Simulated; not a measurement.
# Ag8In4Y4, PBE: a self-consistent calculation at fixed positions

Program: an electronic-structure code (development build), plane waves with its own PAW datasets. The cell is a crystal's, with a point defect. It was generated, and needn't be a real material.

## Input

Lengths are in Å, energies in eV and positions fractional. Keys for the starting density, mixing and convergence are left out.

```yaml
crystal:
  lattice:
    - [-3.561012, 7.081386, 3.547573]
    - [3.583274, -3.491368, 7.01876]
    - [3.518998, 3.501167, 0.037038]
  atoms:
    - { symbol: Ag, position: [0.115366, 0.193846, 0.390854] }
    - { symbol: Ag, position: [0.144612, 0.709916, 0.925335] }
    - { symbol: Ag, position: [0.600209, 0.940416, 0.214026] }
    - { symbol: In, position: [0.607035, 0.434956, 0.642874] }
    - { symbol: Ag, position: [0.371118, 0.565042, 0.309274] }
    - { symbol: Ag, position: [0.371553, 0.084278, 0.843373] }
    - { symbol: Ag, position: [0.884477, 0.307722, 0.101922] }
    - { symbol: Ag, position: [0.869735, 0.812761, 0.502395] }
    - { symbol: "Y", position: [0.252605, 0.381245, 0.830051] }
    - { symbol: "Y", position: [0.246153, 0.879655, 0.386637] }
    - { symbol: "Y", position: [0.761644, 0.143905, 0.563182] }
    - { symbol: "Y", position: [0.753329, 0.645279, 0.106543] }
    - { symbol: Ag, position: [0.000555, 0.013003, 0.005737] }
    - { symbol: In, position: [0.006143, 0.530929, 0.515481] }
    - { symbol: In, position: [0.488669, 0.757204, 0.786519] }
    - { symbol: In, position: [0.479045, 0.239684, 0.267787] }
kpoints:
  mp_grid: { grid: [3, 2, 4], shift: [0.5, 0.0, 0.0] }
magnetization:
  spin_polarized: false
scf:
  occupations: { method: fermi_dirac }
  lower_state_search: "off"
hamiltonian:
  pseudopotentials: { kind: paw }
  xc: pbe
basis:
  ecutwfc: 420
```

## Result

- Free energy: -98514.1637 eV per cell, -6157.1352 eV per atom (its zero depends on the PAW datasets)
- Energy extrapolated to zero smearing: -98514.0379 eV per cell
- Valence electrons: 248
- k-points at the start of the run: 14
- Spin: not polarised

Electrons near each atom are the smooth valence density's integral over a sphere (radii in Å: Ag 1.40, In 1.40, Y 1.40). The spheres may overlap, only waves up to 11 Å⁻¹ are summed, and the values aren't ionic charges.

| Atom | Electrons |
|---|---|
| Ag 1 | 18.11 |
| Ag 2 | 18.13 |
| Ag 3 | 18.10 |
| In 4 | 11.61 |
| Ag 5 | 18.12 |
| Ag 6 | 18.12 |
| Ag 7 | 18.15 |
| Ag 8 | 18.12 |
| Y 9 | 8.92 |
| Y 10 | 8.89 |
| Y 11 | 8.95 |
| Y 12 | 8.86 |
| Ag 13 | 18.01 |
| In 14 | 11.45 |
| In 15 | 11.47 |
| In 16 | 11.51 |

Long-wave Fourier components of the smooth valence density, as the integral over the cell of the density times exp(-iG·r), in electrons:

| h k l | d, Å | Re | Im |
|---|---|---|---|
| 0 1 0 | 8.477 | 14.5 | 1.18 |
| 1 0 0 | 8.181 | 8.65 | -11.9 |
| 1 -1 0 | 6.501 | 4.31 | 7.01 |
| 1 1 0 | 5.420 | 1.63 | 1.47 |
| 1 0 1 | 4.756 | 13.4 | -11.1 |
| 0 0 1 | 4.744 | 2.72 | -21.2 |
| 0 1 1 | 4.264 | 4.13 | -4.16 |
| 0 2 0 | 4.239 | -9.21 | -9.45 |
| 1 -1 1 | 4.215 | 8.31 | -4.89 |
| 2 0 0 | 4.091 | 19.4 | 11.2 |
| 1 1 1 | 4.083 | 7.51 | -13.0 |
| 1 -2 0 | 4.075 | 10.7 | -2.06 |
| 0 1 -1 | 4.026 | 23.8 | 3.15 |
| 2 -1 0 | 3.975 | 4.20 | 0.33 |

This state isn't known to be the ground state.
